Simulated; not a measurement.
# PrTl, PBE: a self-consistent calculation at fixed positions

Program: an electronic-structure code (development build), plane waves with its own PAW datasets. The cell is a known structure type with other elements put in, at an estimated volume. It was generated, and needn't be a real material.

## Input

Lengths are in Å, energies in eV and positions fractional. Keys for the starting density, mixing and convergence are left out.

```yaml
crystal:
  lattice:
    - [3.920142, 0.0, 0.0]
    - [0.0, 3.920142, 0.0]
    - [0.0, 0.0, 3.920142]
  atoms:
    - { symbol: Pr, position: [0.0, 0.0, 0.0] }
    - { symbol: Tl, position: [0.5, 0.5, 0.5] }
kpoints:
  mp_grid: { grid: [5, 5, 5], shift: [0.0, 0.0, 0.0] }
magnetization:
  spin_polarized: false
scf:
  occupations: { method: fermi_dirac, width: 0.0359 }
  lower_state_search: "off"
hamiltonian:
  pseudopotentials: { kind: paw }
  xc: pbe
basis:
  ecutwfc: 420
```

## Result

- Free energy: -18378.5228 eV per cell, -9189.2614 eV per atom (its zero depends on the PAW datasets)
- Energy extrapolated to zero smearing: -18378.4639 eV per cell
- Valence electrons: 26
- k-points at the start of the run: 10
- Spin: not polarised

Electrons near each atom are the smooth valence density's integral over a sphere (radii in Å: Pr 1.40, Tl 1.40). The spheres may overlap, only waves up to 11 Å⁻¹ are summed, and the values aren't ionic charges.

| Atom | Electrons |
|---|---|
| Pr 1 | 10.39 |
| Tl 2 | 11.38 |

Long-wave Fourier components of the smooth valence density, as its integral over the cell times exp(-iG·r), in electrons:

| h k l | d, Å | Re | Im |
|---|---|---|---|
| 0 0 1 | 3.920 | -1.22 | 0.00 |
| 0 1 0 | 3.920 | -1.22 | 0.00 |
| 1 0 0 | 3.920 | -1.22 | 0.00 |
| 0 1 1 | 2.772 | 11.2 | 0.00 |
| 0 1 -1 | 2.772 | 11.2 | 0.00 |
| 1 0 1 | 2.772 | 11.2 | 0.00 |
| 1 0 -1 | 2.772 | 11.2 | 0.00 |
| 1 1 0 | 2.772 | 11.2 | 0.00 |
| 1 -1 0 | 2.772 | 11.2 | 0.00 |
| 1 1 1 | 2.263 | -1.18 | 0.00 |
| 1 1 -1 | 2.263 | -1.18 | 0.00 |
| 1 -1 1 | 2.263 | -1.18 | 0.00 |
| 1 -1 -1 | 2.263 | -1.18 | 0.00 |
| 0 0 2 | 1.960 | 5.94 | 0.00 |

This state isn't known to be the ground state.
